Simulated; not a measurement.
# Co2S2Tl, PBE: a self-consistent calculation at fixed positions

Program: an electronic-structure code (development build), plane waves with its own PAW datasets. The cell is a known structure type with other elements put in, then strained and with its atoms displaced. It was generated, and needn't be a real material.

## Input

Lengths are in Å, energies in eV and positions fractional. Keys for the starting density, mixing and convergence are left out.

```yaml
crystal:
  lattice:
    - [0.002479, 3.713488, -0.022506]
    - [3.800727, 0.002479, 0.007776]
    - [1.888509, 1.89588, -6.369837]
  atoms:
    - { symbol: Co, position: [0.790677, 0.256553, 0.483392] }
    - { symbol: Co, position: [0.254488, 0.680826, 0.516457] }
    - { symbol: S, position: [0.398027, 0.371754, 0.289089] }
    - { symbol: S, position: [0.670486, 0.628907, 0.710841] }
    - { symbol: Tl, position: [0.005008, 0.01137, 0.977746] }
kpoints:
  mp_grid: { grid: [5, 5, 3], shift: [0.5, 0.0, 0.0] }
magnetization:
  spin_polarized: false
scf:
  occupations: { method: fermi_dirac }
  lower_state_search: "off"
hamiltonian:
  pseudopotentials: { kind: paw }
  xc: pbe
basis:
  ecutwfc: 420
```

## Result

- Free energy: -23501.7037 eV per cell, -4700.3407 eV per atom (its zero depends on the PAW datasets)
- Energy extrapolated to zero smearing: -23501.5926 eV per cell
- Valence electrons: 59
- k-points at the start of the run: 38
- Spin: not polarised

Electrons near each atom are the smooth valence density's integral over a sphere (radii in Å: Co 1.39, S 1.32, Tl 1.40). The spheres may overlap, only waves up to 11 Å⁻¹ are summed, and the values aren't ionic charges.

| Atom | Electrons |
|---|---|
| Co 1 | 16.93 |
| Co 2 | 17.03 |
| S 3 | 5.50 |
| S 4 | 5.48 |
| Tl 5 | 11.19 |

Long-wave Fourier components of the smooth valence density, as the integral over the cell of the density times exp(-iG·r), in electrons:

| h k l | d, Å | Re | Im |
|---|---|---|---|
| 0 0 1 | 6.362 | -22.8 | 1.51 |
| 0 1 0 | 3.646 | -2.85 | -1.85 |
| 0 1 1 | 3.638 | 8.24 | 1.29 |
| 1 0 1 | 3.576 | 4.07 | 1.73 |
| 1 0 0 | 3.553 | 6.90 | 0.22 |
| 0 0 2 | 3.181 | 27.4 | 2.04 |
| 0 1 -1 | 2.836 | 18.5 | 0.25 |
| 0 1 2 | 2.825 | 9.95 | 1.17 |
| 1 0 2 | 2.811 | 8.10 | 0.96 |
| 1 0 -1 | 2.777 | 4.91 | -1.17 |
| 1 1 1 | 2.658 | -12.8 | -1.95 |
| 1 -1 0 | 2.654 | -12.0 | 7.13 |
| 1 -1 1 | 2.460 | 25.3 | -6.15 |
| 1 1 2 | 2.458 | 26.2 | 2.50 |

This state isn't known to be the ground state. Spin polarisation was switched off, and a magnetic state may lie much lower.
